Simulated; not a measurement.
# Cs2InSF6, PBEsol with spin-orbit coupling: a self-consistent calculation at fixed positions

Program: an electronic-structure code (development build), plane waves with its own PAW datasets. The cell is a known structure type with other elements put in, then strained and with its atoms displaced. It was generated, and needn't be a real material.

## Input

Lengths are in Å, energies in eV and positions fractional. Keys for the starting density, mixing and convergence are left out.

```yaml
crystal:
  lattice:
    - [0.187382, 4.465992, 4.405636]
    - [4.61469, 0.051415, 4.541603]
    - [4.452927, 4.440197, 0.213178]
  atoms:
    - { symbol: Cs, position: [0.248571, 0.240231, 0.249592] }
    - { symbol: Cs, position: [0.738849, 0.757119, 0.75307] }
    - { symbol: In, position: [0.988754, 0.996808, 0.012565] }
    - { symbol: S, position: [0.50212, 0.477079, 0.524651] }
    - { symbol: F, position: [0.780673, 0.221814, 0.218786] }
    - { symbol: F, position: [0.224611, 0.780916, 0.232662] }
    - { symbol: F, position: [0.236164, 0.758094, 0.77653] }
    - { symbol: F, position: [0.753083, 0.243255, 0.773797] }
    - { symbol: F, position: [0.233169, 0.231182, 0.76681] }
    - { symbol: F, position: [0.784339, 0.768364, 0.231295] }
kpoints:
  mp_grid: { grid: [4, 4, 4], shift: [0.5, 0.0, 0.5] }
magnetization:
  noncollinear: true
  spin_orbit: true
scf:
  occupations: { method: fermi_dirac, width: 0.0571 }
hamiltonian:
  pseudopotentials: { kind: paw_fr }
  xc: pbesol
basis:
  ecutwfc: 420
```

## Result

- Free energy: -22396.9306 eV per cell, -2239.6931 eV per atom (its zero depends on the PAW datasets)
- Energy extrapolated to zero smearing: -22396.8915 eV per cell
- Valence electrons: 79
- k-points at the start of the run: 32
- Spin: spinor wavefunctions, with every site's spin moment under 0.01 μB

Electrons near each atom are the smooth valence density's integral over a sphere (radii in Å: Cs 1.40, In 1.40, S 1.32, F 0.96). The spheres may overlap, only waves up to 11 Å⁻¹ are summed, and the values aren't ionic charges.

| Atom | Electrons |
|---|---|
| Cs 1 | 6.71 |
| Cs 2 | 6.71 |
| In 3 | 12.21 |
| S 4 | 4.76 |
| F 5 | 6.72 |
| F 6 | 6.69 |
| F 7 | 6.66 |
| F 8 | 6.66 |
| F 9 | 6.66 |
| F 10 | 6.73 |

Long-wave Fourier components of the smooth valence density, as its integral over the cell times exp(-iG·r), in electrons:

| h k l | d, Å | Re | Im |
|---|---|---|---|
| 1 1 1 | 5.266 | 11.0 | 0.10 |
| 0 1 0 | 5.186 | 11.1 | -0.38 |
| 1 0 0 | 4.976 | 10.5 | 0.59 |
| 0 0 1 | 4.936 | 11.4 | -0.19 |
| 0 1 1 | 4.430 | 16.2 | -2.66 |
| 1 0 1 | 4.427 | 16.0 | -2.78 |
| 1 1 0 | 4.356 | 16.2 | 1.56 |
| 1 2 1 | 3.237 | 7.05 | -0.71 |
| 1 1 2 | 3.139 | 6.58 | -1.15 |
| 2 1 1 | 3.132 | 6.58 | 1.34 |
| 1 -1 0 | 3.124 | 6.30 | -0.79 |
| 0 1 -1 | 3.079 | 5.88 | 2.79 |
| 1 0 -1 | 2.990 | 5.66 | 4.05 |
| 1 2 2 | 2.735 | 3.74 | -0.92 |

A later search on this cell and these settings reached a state 67 meV per atom lower, so the state above isn't the ground state.
